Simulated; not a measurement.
# O6WCs2Ni, PBE: a self-consistent calculation at fixed positions

Program: an electronic-structure code (development build), plane waves with its own PAW datasets. The cell is a known structure type with other elements put in, then strained and with its atoms displaced. It was generated, and needn't be a real material.

## Input

Lengths are in Å, energies in eV and positions fractional. Keys for the starting density, mixing and convergence are left out.

```yaml
crystal:
  lattice:
    - [-0.054936, 4.138464, 4.173399]
    - [4.084039, -0.045306, 4.16377]
    - [4.063343, 4.108138, -0.02461]
  atoms:
    - { symbol: O, position: [0.782621, 0.228085, 0.228172] }
    - { symbol: O, position: [0.242965, 0.760096, 0.23237] }
    - { symbol: O, position: [0.224672, 0.76183, 0.757073] }
    - { symbol: O, position: [0.779322, 0.226966, 0.771782] }
    - { symbol: O, position: [0.223994, 0.222134, 0.774815] }
    - { symbol: O, position: [0.770694, 0.769309, 0.234079] }
    - { symbol: W, position: [0.996439, 0.977037, 0.025525] }
    - { symbol: Cs, position: [0.268014, 0.250724, 0.236324] }
    - { symbol: Cs, position: [0.741206, 0.754042, 0.759366] }
    - { symbol: Ni, position: [0.480839, 0.503259, 0.515218] }
kpoints:
  mp_grid: { grid: [4, 4, 4], shift: [0.0, 0.0, 0.5] }
magnetization:
  spin_polarized: false
scf:
  occupations: { method: fermi_dirac }
  lower_state_search: "off"
hamiltonian:
  pseudopotentials: { kind: paw }
  xc: pbe
basis:
  ecutwfc: 420
```

## Result

- Free energy: -30967.5742 eV per cell, -3096.7574 eV per atom (its zero depends on the PAW datasets)
- Energy extrapolated to zero smearing: -30967.3752 eV per cell
- Valence electrons: 86
- k-points at the start of the run: 32
- Spin: not polarised

Electrons near each atom are the smooth valence density's integral over a sphere (radii in Å: O 0.95, W 1.40, Cs 1.40, Ni 1.38). The spheres may overlap, only waves up to 11 Å⁻¹ are summed, and the values aren't ionic charges.

| Atom | Electrons |
|---|---|
| O 1 | 5.65 |
| O 2 | 5.67 |
| O 3 | 5.60 |
| O 4 | 5.57 |
| O 5 | 5.56 |
| O 6 | 5.71 |
| W 7 | 13.64 |
| Cs 8 | 6.78 |
| Cs 9 | 6.78 |
| Ni 10 | 17.03 |

Long-wave Fourier components of the smooth valence density, as its integral over the cell times exp(-iG·r), in electrons:

| h k l | d, Å | Re | Im |
|---|---|---|---|
| 1 0 0 | 4.820 | -1.46 | -1.72 |
| 0 1 0 | 4.805 | -1.51 | 1.94 |
| 0 0 1 | 4.772 | -0.96 | -0.17 |
| 1 1 1 | 4.735 | -2.02 | -0.04 |
| 1 1 0 | 4.181 | 25.2 | 2.88 |
| 1 0 1 | 4.145 | 25.1 | 0.19 |
| 0 1 1 | 4.101 | 25.1 | -2.42 |
| 0 1 -1 | 2.949 | 17.4 | 1.92 |
| 1 -1 0 | 2.942 | 17.6 | 2.29 |
| 1 0 -1 | 2.940 | 17.3 | 3.65 |
| 2 1 1 | 2.938 | 17.6 | 2.50 |
| 1 2 1 | 2.915 | 17.4 | -0.55 |
| 1 1 2 | 2.889 | 17.0 | -2.90 |
| 2 1 0 | 2.522 | -6.13 | -1.98 |

This state isn't known to be the ground state.
